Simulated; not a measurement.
# Al4Tm2Ge2Cu, PBE: a self-consistent calculation at fixed positions

Program: an electronic-structure code (development build), plane waves with its own PAW datasets. The cell is a known structure type with other elements put in, then strained and with its atoms displaced. It was generated, and needn't be a real material.

## Input

Lengths are in Å, energies in eV and positions fractional. Keys for the starting density, mixing and convergence are left out.

```yaml
crystal:
  lattice:
    - [-0.101511, 3.924374, -0.026321]
    - [4.202527, -0.101511, -0.0179]
    - [2.09238, 1.973002, -9.664276]
  atoms:
    - { symbol: Al, position: [0.109139, 0.577042, 0.872778] }
    - { symbol: Al, position: [0.566568, 0.057346, 0.874723] }
    - { symbol: Al, position: [0.943356, 0.40179, 0.138358] }
    - { symbol: Al, position: [0.458593, 0.949995, 0.130413] }
    - { symbol: Tm, position: [0.206537, 0.152438, 0.629352] }
    - { symbol: Tm, position: [0.79702, 0.804399, 0.38543] }
    - { symbol: Ge, position: [0.352899, 0.328914, 0.322122] }
    - { symbol: Ge, position: [0.620723, 0.653463, 0.681099] }
    - { symbol: Cu, position: [0.049031, 0.990658, 0.99484] }
kpoints:
  mp_grid: { grid: [5, 5, 2], shift: [0.5, 0.0, 0.5] }
magnetization:
  spin_polarized: false
scf:
  occupations: { method: fermi_dirac }
  lower_state_search: "off"
hamiltonian:
  pseudopotentials: { kind: paw }
  xc: pbe
basis:
  ecutwfc: 420
```

## Result

- Free energy: -43190.5266 eV per cell, -4798.9474 eV per atom (its zero depends on the PAW datasets)
- Energy extrapolated to zero smearing: -43190.1637 eV per cell
- Valence electrons: 105
- k-points at the start of the run: 25
- Spin: not polarised

Electrons near each atom are the smooth valence density's integral over a sphere (radii in Å: Al 1.40, Tm 1.40, Ge 1.40, Cu 1.40). The spheres may overlap, only waves up to 11 Å⁻¹ are summed, and the values aren't ionic charges.

| Atom | Electrons |
|---|---|
| Al 1 | 2.38 |
| Al 2 | 2.54 |
| Al 3 | 2.33 |
| Al 4 | 2.39 |
| Tm 5 | 21.01 |
| Tm 6 | 20.98 |
| Ge 7 | 13.15 |
| Ge 8 | 13.19 |
| Cu 9 | 19.39 |

Long-wave Fourier components of the smooth valence density, as its integral over the cell times exp(-iG·r), in electrons:

| h k l | d, Å | Re | Im |
|---|---|---|---|
| 0 0 1 | 9.641 | -17.6 | 2.02 |
| 0 0 2 | 4.821 | 2.95 | 1.29 |
| 0 1 1 | 4.110 | 14.2 | 1.69 |
| 0 1 0 | 4.095 | 21.5 | 2.40 |
| 1 0 1 | 3.852 | 23.6 | -6.21 |
| 1 0 0 | 3.832 | 10.5 | -6.36 |
| 0 1 2 | 3.530 | 6.31 | 1.37 |
| 0 1 -1 | 3.500 | 5.04 | -4.15 |
| 1 0 2 | 3.367 | 3.97 | 0.82 |
| 1 0 -1 | 3.327 | 4.70 | -4.31 |
| 0 0 3 | 3.214 | 54.3 | -1.99 |
| 1 -1 0 | 2.940 | 60.7 | -8.86 |
| 0 1 3 | 2.853 | 37.8 | 2.00 |
| 0 1 -2 | 2.827 | 35.0 | 5.74 |

This state isn't known to be the ground state.
